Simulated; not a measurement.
# ZnGa2Sb4, r2SCAN: a self-consistent calculation at fixed positions

Program: an electronic-structure code (development build), plane waves with its own PAW datasets. The cell is a known structure type with other elements put in, then strained and with its atoms displaced. It was generated, and needn't be a real material.

## Input

Lengths are in Å, energies in eV and positions fractional. Keys for the starting density, mixing and convergence are left out.

```yaml
crystal:
  lattice:
    - [-0.041935, 5.554585, -0.073043]
    - [5.726911, -0.041935, -0.007522]
    - [2.849778, 2.827114, -5.480509]
  atoms:
    - { symbol: Zn, position: [0.998621, 0.992216, 0.994824] }
    - { symbol: Ga, position: [0.755355, 0.25434, 0.4907] }
    - { symbol: Ga, position: [0.515372, 0.498394, 0.993742] }
    - { symbol: Sb, position: [0.397453, 0.396733, 0.734659] }
    - { symbol: Sb, position: [0.587014, 0.119129, 0.275041] }
    - { symbol: Sb, position: [0.875187, 0.86439, 0.72144] }
    - { symbol: Sb, position: [0.128154, 0.601731, 0.268135] }
kpoints:
  mp_grid: { grid: [4, 4, 4], shift: [0.5, 0.5, 0.0] }
magnetization:
  spin_polarized: false
scf:
  occupations: { method: fermi_dirac }
  lower_state_search: "off"
hamiltonian:
  pseudopotentials: { kind: paw }
  xc: r2scan
basis:
  ecutwfc: 500
```

## Result

- Free energy: -36899.1631 eV per cell, -5271.3090 eV per atom (its zero depends on the PAW datasets)
- Energy extrapolated to zero smearing: -36899.1079 eV per cell
- Valence electrons: 98
- k-points at the start of the run: 32
- Spin: not polarised

Electrons near each atom are the smooth valence density's integral over a sphere (radii in Å: Zn 1.40, Ga 1.40, Sb 1.40). The spheres may overlap, only waves up to 11 Å⁻¹ are summed, and the values aren't ionic charges.

| Atom | Electrons |
|---|---|
| Zn 1 | 11.42 |
| Ga 2 | 12.79 |
| Ga 3 | 12.76 |
| Sb 4 | 13.31 |
| Sb 5 | 13.28 |
| Sb 6 | 13.34 |
| Sb 7 | 13.33 |

Long-wave Fourier components of the smooth valence density, as its integral over the cell times exp(-iG·r), in electrons:

| h k l | d, Å | Re | Im |
|---|---|---|---|
| 0 0 1 | 5.439 | 3.79 | 0.10 |
| 0 1 1 | 5.073 | -4.58 | 10.2 |
| 0 1 0 | 5.061 | -3.64 | -10.0 |
| 1 0 1 | 4.999 | -4.04 | -10.2 |
| 1 0 0 | 4.894 | -3.38 | 11.1 |
| 1 -1 0 | 4.016 | 9.93 | -2.59 |
| 1 1 1 | 3.957 | 9.95 | 1.14 |
| 1 -1 1 | 3.257 | 28.1 | 37.2 |
| 1 1 2 | 3.232 | 29.4 | -35.2 |
| 1 -1 -1 | 3.205 | 27.1 | -39.1 |
| 1 1 0 | 3.169 | 25.7 | 35.4 |
| 1 0 2 | 3.073 | 2.07 | 9.38 |
| 0 1 2 | 3.067 | 4.40 | -9.74 |
| 0 1 -1 | 3.059 | 1.47 | 9.89 |

This state isn't known to be the ground state.
